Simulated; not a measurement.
# Nd4O6, r2SCAN: a self-consistent calculation at fixed positions

Program: an electronic-structure code (development build), plane waves with its own PAW datasets. The cell matches entry 1010281 of the Crystallography Open Database, at 0.978 times its volume per atom.

## Input

Lengths are in Å, energies in eV and positions fractional. Keys for the starting density, mixing and convergence are left out.

```yaml
crystal:
  lattice:
    - [1.90599328, 3.30127963, 0.0]
    - [5.71797984, -3.30127963, 0.0]
    - [0.0, 0.0, 5.96615605]
  atoms:
    - { symbol: Nd, position: [0.0, 0.3333, 0.25] }
    - { symbol: Nd, position: [0.5, 0.8333, 0.25] }
    - { symbol: Nd, position: [0.0, 0.6667, 0.75] }
    - { symbol: Nd, position: [0.5, 0.1667, 0.75] }
    - { symbol: O, position: [0.25, 0.0, 0.0] }
    - { symbol: O, position: [0.75, 0.5, 0.0] }
    - { symbol: O, position: [0.375, 0.375, 0.0] }
    - { symbol: O, position: [0.875, 0.875, 0.0] }
    - { symbol: O, position: [0.375, 0.625, 0.0] }
    - { symbol: O, position: [0.875, 0.125, 0.0] }
kpoints:
  mp_grid: { grid: [5, 3, 3], shift: [0.5, 0.0, 0.5] }
magnetization:
  spin_polarized: true
scf:
  occupations: { method: fermi_dirac }
hamiltonian:
  pseudopotentials: { kind: paw }
  xc: r2scan
basis:
  ecutwfc: 500
```

## Result

- Free energy: -32780.4614 eV per cell, -3278.0461 eV per atom (its zero depends on the PAW datasets)
- Energy extrapolated to zero smearing: -32780.3595 eV per cell
- Valence electrons: 92
- k-points at the start of the run: 15
- Spin: collinear
- Total spin moment of the cell: about 12.6 μB

Electrons near each atom are the smooth valence density's integral over a sphere (radii in Å: Nd 1.40, O 0.95). The spheres may overlap, only waves up to 11 Å⁻¹ are summed, and the values aren't ionic charges. The spin moments are the program's own, from other spheres that don't overlap.

| Atom | Electrons | Spin moment, μB |
|---|---|---|
| Nd 1 | 12.05 | 2.92 |
| Nd 2 | 12.05 | 2.92 |
| Nd 3 | 12.05 | 2.92 |
| Nd 4 | 12.05 | 2.92 |
| O 5 | 5.87 | -0.41 |
| O 6 | 5.87 | -0.41 |
| O 7 | 5.87 | -0.42 |
| O 8 | 5.87 | -0.42 |
| O 9 | 5.87 | -0.42 |
| O 10 | 5.87 | -0.42 |

Long-wave Fourier components of the smooth valence density, as the integral over the cell of the density times exp(-iG·r), in electrons:

| h k l | d, Å | Re | Im |
|---|---|---|---|
| 0 0 1 | 5.966 | 33.5 | 0.00 |
| 1 1 0 | 3.301 | -5.79 | 0.00 |
| 1 -1 0 | 3.301 | -5.79 | 0.00 |
| 0 2 0 | 3.301 | -5.80 | 0.00 |
| 0 0 2 | 2.983 | 0.57 | 0.00 |
| 1 1 1 | 2.889 | -13.5 | 0.00 |
| 1 1 -1 | 2.889 | 30.2 | 0.00 |
| 1 -1 1 | 2.889 | 30.2 | 0.00 |
| 1 -1 -1 | 2.889 | -13.5 | 0.00 |
| 0 2 1 | 2.889 | 30.2 | 0.00 |
| 0 2 -1 | 2.889 | -13.5 | 0.00 |
| 1 1 2 | 2.213 | 14.8 | 0.00 |
| 1 1 -2 | 2.213 | 14.5 | 0.00 |
| 1 -1 2 | 2.213 | 14.5 | 0.00 |

This state isn't known to be the ground state. An open f shell has many self-consistent states, and a run often ends in a higher one.
